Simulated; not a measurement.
# O6Sr2CuTe, r2SCAN: a self-consistent calculation at fixed positions

Program: an electronic-structure code (development build), plane waves with its own PAW datasets. The cell is a slab in vacuum. It was generated, and needn't be a real material.

## Input

Lengths are in Å, energies in eV and positions fractional. Keys for the starting density, mixing and convergence are left out.

```yaml
crystal:
  lattice:
    - [5.315531, 0.0, 0.0]
    - [-2.767869, 4.97715, 0.0]
    - [0.0, 0.0, 16.990699]
  atoms:
    - { symbol: O, position: [0.23521, 0.258742, 0.018897] }
    - { symbol: O, position: [0.476486, 0.570631, 0.14736] }
    - { symbol: O, position: [0.952486, 0.514609, 0.126865] }
    - { symbol: O, position: [0.017678, 0.811567, 0.260104] }
    - { symbol: O, position: [0.442086, 0.068322, 0.134274] }
    - { symbol: O, position: [0.720857, 0.690986, 0.012764] }
    - { symbol: Sr, position: [0.892742, 0.013096, 0.140621] }
    - { symbol: Sr, position: [0.257988, 0.750619, 0.002481] }
    - { symbol: Cu, position: [0.257173, 0.662109, 0.209332] }
    - { symbol: Te, position: [0.606723, 0.397205, 0.069763] }
kpoints:
  mp_grid: { grid: [4, 4, 1], shift: [0.0, 0.5, 0.0] }
magnetization:
  spin_polarized: true
scf:
  occupations: { method: fermi_dirac }
hamiltonian:
  pseudopotentials: { kind: paw }
  xc: r2scan
basis:
  ecutwfc: 500
```

## Result

- Free energy: -24145.4020 eV per cell, -2414.5402 eV per atom (its zero depends on the PAW datasets)
- Energy extrapolated to zero smearing: -24145.3881 eV per cell
- Valence electrons: 91
- k-points at the start of the run: 8
- Spin: collinear
- Total spin moment of the cell: about 1.0 μB

Electrons near each atom are the smooth valence density's integral over a sphere (radii in Å: O 0.95, Sr 1.40, Cu 1.40, Te 1.40). The spheres may overlap, only waves up to 11 Å⁻¹ are summed, and the values aren't ionic charges. The spin moments are the program's own, from other spheres that don't overlap.

| Atom | Electrons | Spin moment, μB |
|---|---|---|
| O 1 | 5.69 | -0.05 |
| O 2 | 5.81 | 0.04 |
| O 3 | 5.77 | 0.03 |
| O 4 | 5.35 | 0.88 |
| O 5 | 5.68 | -0.08 |
| O 6 | 5.86 | -0.05 |
| Sr 7 | 8.07 | 0.00 |
| Sr 8 | 7.97 | 0.00 |
| Cu 9 | 18.74 | 0.34 |
| Te 10 | 15.42 | -0.02 |

Long-wave Fourier components of the smooth valence density, as its integral over the cell times exp(-iG·r), in electrons:

| h k l | d, Å | Re | Im |
|---|---|---|---|
| 0 0 1 | 16.991 | 57.8 | -53.2 |
| 0 0 2 | 8.495 | 3.85 | -48.0 |
| 0 0 3 | 5.664 | -9.84 | -11.3 |
| 0 1 0 | 4.977 | -17.4 | 18.6 |
| 0 1 1 | 4.776 | 3.19 | 12.5 |
| 0 1 -1 | 4.776 | -28.3 | -6.66 |
| 1 -1 0 | 4.732 | -4.30 | -5.84 |
| 1 0 0 | 4.646 | -5.60 | -13.4 |
| 1 -1 1 | 4.558 | 3.68 | 1.74 |
| 1 -1 -1 | 4.558 | 2.70 | -15.6 |
| 1 0 1 | 4.481 | -20.9 | -2.39 |
| 1 0 -1 | 4.481 | 2.05 | -1.87 |
| 0 1 2 | 4.294 | -2.39 | -4.95 |
| 0 1 -2 | 4.294 | -3.50 | -26.3 |

This state isn't known to be the ground state.
